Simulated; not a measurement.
# Co3TbGa2, r2SCAN: a self-consistent calculation at fixed positions

Program: an electronic-structure code (development build), plane waves with its own PAW datasets. The cell is strained, with displaced atoms. It was generated, and needn't be a real material.

## Input

Lengths are in Å, energies in eV and positions fractional. Keys for the starting density, mixing and convergence are left out.

```yaml
crystal:
  lattice:
    - [4.323575, 7.816129, -0.049528]
    - [-4.697804, 8.03219, -0.083775]
    - [0.015789, -0.035481, 4.145819]
  atoms:
    - { symbol: Co, position: [0.498068, 0.502911, 0.513003] }
    - { symbol: Co, position: [0.507507, 0.000888, 0.528027] }
    - { symbol: Co, position: [0.99748, 0.50481, 0.495278] }
    - { symbol: Tb, position: [0.997293, 0.010446, 0.996628] }
    - { symbol: Ga, position: [0.331838, 0.3422, 0.983844] }
    - { symbol: Ga, position: [0.664929, 0.667632, 0.008251] }
kpoints:
  mp_grid: { grid: [3, 3, 4], shift: [0.0, 0.0, 0.0] }
magnetization:
  spin_polarized: false
scf:
  occupations: { method: fermi_dirac }
  lower_state_search: standard
hamiltonian:
  pseudopotentials: { kind: paw }
  xc: r2scan
basis:
  ecutwfc: 500
```

## Result

- Free energy: -32907.8456 eV per cell, -5484.6409 eV per atom (its zero depends on the PAW datasets)
- Energy extrapolated to zero smearing: -32907.3358 eV per cell
- Valence electrons: 96
- k-points at the start of the run: 19
- Spin: not polarised

Electrons near each atom are the smooth valence density's integral over a sphere (radii in Å: Co 1.39, Tb 1.40, Ga 1.40). The spheres may overlap, only waves up to 11 Å⁻¹ are summed, and the values aren't ionic charges.

| Atom | Electrons |
|---|---|
| Co 1 | 15.77 |
| Co 2 | 15.76 |
| Co 3 | 15.78 |
| Tb 4 | 16.63 |
| Ga 5 | 11.46 |
| Ga 6 | 11.46 |

Long-wave Fourier components of the smooth valence density, as its integral over the cell times exp(-iG·r), in electrons:

| h k l | d, Å | Re | Im |
|---|---|---|---|
| 0 1 0 | 7.998 | -11.8 | -0.04 |
| 1 1 0 | 7.917 | -10.7 | 0.40 |
| 1 0 0 | 7.678 | -11.3 | 0.99 |
| 1 2 0 | 4.652 | 21.6 | -2.24 |
| 1 -1 0 | 4.507 | 21.4 | 2.48 |
| 2 1 0 | 4.463 | 21.2 | -2.25 |
| 0 0 1 | 4.145 | -8.09 | 4.09 |
| 0 2 0 | 3.999 | 46.7 | -2.76 |
| 2 2 0 | 3.958 | 44.8 | -2.93 |
| 2 0 0 | 3.839 | 45.2 | -0.27 |
| 0 1 -1 | 3.703 | 15.3 | -2.78 |
| 1 1 -1 | 3.698 | 18.5 | -0.49 |
| 0 1 1 | 3.659 | 17.8 | 0.59 |
| 1 0 -1 | 3.651 | 15.3 | 3.37 |

This state isn't known to be the ground state.
